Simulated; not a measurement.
# TiCs2Cl6, a composed functional: a self-consistent calculation at fixed positions

Program: an electronic-structure code (development build), plane waves with its own PAW datasets. The cell is strained, with displaced atoms. It was generated, and needn't be a real material.

## Input

Lengths are in Å, energies in eV and positions fractional. Keys for the starting density, mixing and convergence are left out.

```yaml
crystal:
  lattice:
    - [0.003206, 5.117027, 5.121768]
    - [5.121897, 0.000205, 5.12477]
    - [5.119025, 5.117157, 0.003077]
  atoms:
    - { symbol: Ti, position: [0.004463, 0.008563, 0.989657] }
    - { symbol: Cs, position: [0.263588, 0.251902, 0.241452] }
    - { symbol: Cs, position: [0.733725, 0.7554, 0.761281] }
    - { symbol: Cl, position: [0.763542, 0.229798, 0.229831] }
    - { symbol: Cl, position: [0.221234, 0.779956, 0.236275] }
    - { symbol: Cl, position: [0.234786, 0.766756, 0.768838] }
    - { symbol: Cl, position: [0.757499, 0.249927, 0.771084] }
    - { symbol: Cl, position: [0.22174, 0.230092, 0.781221] }
    - { symbol: Cl, position: [0.763768, 0.782894, 0.220939] }
kpoints:
  mp_grid: { grid: [3, 3, 3], shift: [0.5, 0.0, 0.5] }
magnetization:
  spin_polarized: false
scf:
  occupations: { method: fermi_dirac }
  lower_state_search: "off"
hamiltonian:
  pseudopotentials: { kind: paw }
  xc: { exchange: r2scan, correlation: pbe }
basis:
  ecutwfc: 500
```

## Result

- Free energy: -20396.4172 eV per cell, -2266.2686 eV per atom (its zero depends on the PAW datasets)
- Energy extrapolated to zero smearing: -20396.4172 eV per cell
- Valence electrons: 72
- k-points at the start of the run: 14
- Spin: not polarised

Electrons near each atom are the smooth valence density's integral over a sphere (radii in Å: Ti 1.40, Cs 1.40, Cl 1.28). The spheres may overlap, only waves up to 11 Å⁻¹ are summed, and the values aren't ionic charges.

| Atom | Electrons |
|---|---|
| Ti 1 | 10.96 |
| Cs 2 | 6.69 |
| Cs 3 | 6.69 |
| Cl 4 | 6.27 |
| Cl 5 | 6.26 |
| Cl 6 | 6.26 |
| Cl 7 | 6.26 |
| Cl 8 | 6.30 |
| Cl 9 | 6.27 |

Long-wave Fourier components of the smooth valence density, as the integral over the cell of the density times exp(-iG·r), in electrons:

| h k l | d, Å | Re | Im |
|---|---|---|---|
| 1 1 1 | 5.914 | 14.9 | -0.18 |
| 0 1 0 | 5.913 | 14.6 | -0.68 |
| 0 0 1 | 5.909 | 15.8 | 0.53 |
| 1 0 0 | 5.909 | 12.8 | -0.05 |
| 1 1 0 | 5.122 | 9.49 | -0.79 |
| 0 1 1 | 5.119 | 9.21 | -1.52 |
| 1 0 1 | 5.117 | 9.19 | 0.41 |
| 1 2 1 | 3.623 | 7.95 | -2.12 |
| 2 1 1 | 3.620 | 7.86 | -0.78 |
| 0 1 -1 | 3.620 | 8.12 | -0.13 |
| 1 1 2 | 3.619 | 7.96 | 0.47 |
| 1 -1 0 | 3.619 | 7.78 | -0.11 |
| 1 0 -1 | 3.618 | 7.91 | -0.27 |
| 2 2 1 | 3.089 | 5.93 | -0.78 |

This state isn't known to be the ground state.
